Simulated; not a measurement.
# Tl3Se3As, a composed functional: a self-consistent calculation at fixed positions

Program: an electronic-structure code (development build), plane waves with its own PAW datasets. The cell matches entry 1527527 of the Crystallography Open Database, at 1.013 times its volume per atom.

## Input

Lengths are in Å, energies in eV and positions fractional. Keys for the starting density, mixing and convergence are left out.

```yaml
crystal:
  lattice:
    - [4.956965, 2.861901, 2.375195]
    - [-4.956965, 2.861901, 2.375195]
    - [0.0, -5.723813, 2.375195]
  atoms:
    - { symbol: Tl, position: [0.2052, 0.2052, 0.5896] }
    - { symbol: Tl, position: [0.5896, 0.2052, 0.2052] }
    - { symbol: Tl, position: [0.2052, 0.5896, 0.2052] }
    - { symbol: Se, position: [0.6532, 0.6532, 0.0376] }
    - { symbol: Se, position: [0.0376, 0.6532, 0.6532] }
    - { symbol: Se, position: [0.6532, 0.0376, 0.6532] }
    - { symbol: As, position: [0.745, 0.745, 0.745] }
kpoints:
  mp_grid: { grid: [4, 4, 4], shift: [0.0, 0.0, 0.0] }
magnetization:
  spin_polarized: false
scf:
  occupations: { method: fermi_dirac }
  lower_state_search: "off"
hamiltonian:
  pseudopotentials: { kind: paw }
  xc: { exchange: { pbe: 0.72, rpw86: 0.28 }, correlation: pbe }
total_charge: 1
basis:
  ecutwfc: 420
```

## Result

- Free energy: -55710.8409 eV per cell, -7958.6916 eV per atom (its zero depends on the PAW datasets)
- Energy extrapolated to zero smearing: -55710.7903 eV per cell
- Valence electrons: 101
- k-points at the start of the run: 13
- Spin: not polarised

Electrons near each atom are the smooth valence density's integral over a sphere (radii in Å: Tl 1.40, Se 1.40, As 1.40). The spheres may overlap, only waves up to 11 Å⁻¹ are summed, and the values aren't ionic charges.

| Atom | Electrons |
|---|---|
| Tl 1 | 11.12 |
| Tl 2 | 11.12 |
| Tl 3 | 11.12 |
| Se 4 | 15.01 |
| Se 5 | 15.01 |
| Se 6 | 15.01 |
| As 7 | 14.42 |

Long-wave Fourier components of the smooth valence density, as its integral over the cell times exp(-iG·r), in electrons:

| h k l | d, Å | Re | Im |
|---|---|---|---|
| 0 1 0 | 5.483 | -5.81 | 18.3 |
| 1 0 0 | 5.483 | -5.81 | 18.3 |
| 0 0 1 | 5.483 | -5.81 | 18.3 |
| 0 1 -1 | 4.957 | 0.80 | 0.00 |
| 1 0 -1 | 4.957 | 0.80 | 0.00 |
| 1 -1 0 | 4.957 | 0.80 | 0.00 |
| 1 -1 -1 | 3.677 | 11.3 | -9.67 |
| 1 1 -1 | 3.677 | 11.3 | 9.67 |
| 1 -1 1 | 3.677 | 11.3 | 9.67 |
| 0 1 1 | 3.291 | -25.1 | 20.4 |
| 1 1 0 | 3.291 | -25.1 | 20.4 |
| 1 0 1 | 3.291 | -25.1 | 20.4 |
| 1 -2 0 | 2.953 | -5.73 | -3.55 |
| 0 1 -2 | 2.953 | -5.73 | -3.55 |

This state isn't known to be the ground state.
